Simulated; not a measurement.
# Ba2Bi4Ir2, r2SCAN: a self-consistent calculation at fixed positions

Program: an electronic-structure code (development build), plane waves with its own PAW datasets. The cell is a known structure type with other elements put in, then strained and with its atoms displaced. It was generated, and needn't be a real material.

## Input

Lengths are in Å, energies in eV and positions fractional. Keys for the starting density, mixing and convergence are left out.

```yaml
crystal:
  lattice:
    - [4.529646, 0.056938, -0.019885]
    - [2.190885, -5.805024, 0.103279]
    - [0.036155, 0.158528, -8.058351]
  atoms:
    - { symbol: Ba, position: [0.042948, 0.863196, 0.746923] }
    - { symbol: Ba, position: [0.017422, 0.086239, 0.22391] }
    - { symbol: Bi, position: [0.239834, 0.392473, 0.917221] }
    - { symbol: Bi, position: [0.701935, 0.571828, 0.476606] }
    - { symbol: Bi, position: [0.628834, 0.666118, 0.05086] }
    - { symbol: Bi, position: [0.29892, 0.34542, 0.599724] }
    - { symbol: Ir, position: [0.780014, 0.430015, 0.764648] }
    - { symbol: Ir, position: [0.210499, 0.554686, 0.279838] }
kpoints:
  mp_grid: { grid: [4, 3, 3], shift: [0.5, 0.5, 0.0] }
magnetization:
  spin_polarized: false
scf:
  occupations: { method: cold, width: 0.0571 }
  lower_state_search: "off"
hamiltonian:
  pseudopotentials: { kind: paw }
  xc: r2scan
basis:
  ecutwfc: 500
```

## Result

- Free energy: -85467.2162 eV per cell, -10683.4020 eV per atom (its zero depends on the PAW datasets)
- Energy extrapolated to zero smearing: -85467.2170 eV per cell
- Valence electrons: 114
- k-points at the start of the run: 18
- Spin: not polarised

Electrons near each atom are the smooth valence density's integral over a sphere (radii in Å: Ba 1.40, Bi 1.40, Ir 1.40). The spheres may overlap, only waves up to 11 Å⁻¹ are summed, and the values aren't ionic charges.

| Atom | Electrons |
|---|---|
| Ba 1 | 7.48 |
| Ba 2 | 7.40 |
| Bi 3 | 13.41 |
| Bi 4 | 13.23 |
| Bi 5 | 13.09 |
| Bi 6 | 13.34 |
| Ir 7 | 16.64 |
| Ir 8 | 15.96 |

Long-wave Fourier components of the smooth valence density, as its integral over the cell times exp(-iG·r), in electrons:

| h k l | d, Å | Re | Im |
|---|---|---|---|
| 0 0 1 | 8.054 | -0.04 | 8.72 |
| 0 1 0 | 5.829 | -50.4 | -1.36 |
| 0 1 -1 | 4.812 | -11.1 | 9.49 |
| 0 1 1 | 4.637 | 19.4 | -1.78 |
| 1 0 0 | 4.257 | 3.42 | -4.84 |
| 1 1 0 | 4.186 | -4.83 | -4.41 |
| 0 0 2 | 4.027 | -7.94 | 0.98 |
| 1 0 1 | 3.798 | -9.05 | 0.17 |
| 1 0 -1 | 3.730 | 8.48 | -0.60 |
| 1 1 -1 | 3.724 | -6.90 | 0.44 |
| 1 1 1 | 3.704 | 4.18 | -6.73 |
| 0 1 -2 | 3.375 | -2.77 | 12.7 |
| 0 1 2 | 3.254 | -2.01 | -2.91 |
| 1 -1 0 | 2.986 | 18.0 | 3.28 |

This state isn't known to be the ground state.
